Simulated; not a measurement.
# Se2Ni2, PBE: a self-consistent calculation at fixed positions

Program: an electronic-structure code (development build), plane waves with its own PAW datasets. The cell matches entry 2022343 of the Crystallography Open Database, at 1.000 times its volume per atom.

## Input

Lengths are in Å, energies in eV and positions fractional. Keys for the starting density, mixing and convergence are left out.

```yaml
crystal:
  lattice:
    - [3.6616852, 0.0, 0.0]
    - [-1.8308476, 3.17111637, 0.0]
    - [0.0, 0.0, 5.35797489]
  atoms:
    - { symbol: Se, position: [0.33333, 0.66667, 0.25] }
    - { symbol: Se, position: [0.66667, 0.33333, 0.75] }
    - { symbol: Ni, position: [0.0, 0.0, 0.0], spin: 2, spin_axis: [0.84028, 0.52488, -0.13574] }
    - { symbol: Ni, position: [0.0, 0.0, 0.5], spin: 2, spin_axis: [-0.12117, -0.96869, -0.2167] }
kpoints:
  mp_grid: { grid: [6, 6, 4], shift: [0.0, 0.0, 0.0] }
magnetization:
  noncollinear: true
  spin_orbit: false
scf:
  occupations: { method: fermi_dirac }
hamiltonian:
  pseudopotentials: { kind: paw }
  xc: pbe
basis:
  ecutwfc: 420
```

## Result

- Free energy: -22618.5524 eV per cell, -5654.6381 eV per atom (its zero depends on the PAW datasets)
- Energy extrapolated to zero smearing: -22618.5030 eV per cell
- Valence electrons: 68
- k-points at the start of the run: 21
- Spin: spinor wavefunctions, with every site's spin moment under 0.01 μB

Electrons near each atom are the smooth valence density's integral over a sphere (radii in Å: Se 1.40, Ni 1.38). The spheres may overlap, only waves up to 11 Å⁻¹ are summed, and the values aren't ionic charges.

| Atom | Electrons |
|---|---|
| Se 1 | 15.08 |
| Se 2 | 15.08 |
| Ni 3 | 17.70 |
| Ni 4 | 17.70 |

Long-wave Fourier components of the smooth valence density, as its integral over the cell times exp(-iG·r), in electrons:

| h k l | d, Å | Re | Im |
|---|---|---|---|
| 0 1 0 | 3.171 | 16.7 | 0.00 |
| 1 0 0 | 3.171 | 16.7 | 0.00 |
| 1 -1 0 | 3.171 | 16.7 | 0.00 |
| 0 1 1 | 2.729 | 17.6 | 0.00 |
| 0 1 -1 | 2.729 | -17.6 | 0.00 |
| 1 0 1 | 2.729 | -17.6 | 0.00 |
| 1 0 -1 | 2.729 | 17.6 | 0.00 |
| 1 -1 1 | 2.729 | 17.6 | 0.00 |
| 1 -1 -1 | 2.729 | -17.6 | 0.00 |
| 0 0 2 | 2.679 | 5.64 | 0.00 |
| 0 1 2 | 2.046 | 29.3 | 0.00 |
| 0 1 -2 | 2.046 | 29.3 | 0.00 |
| 1 0 2 | 2.046 | 29.3 | 0.00 |
| 1 0 -2 | 2.046 | 29.3 | 0.00 |

This state isn't known to be the ground state.
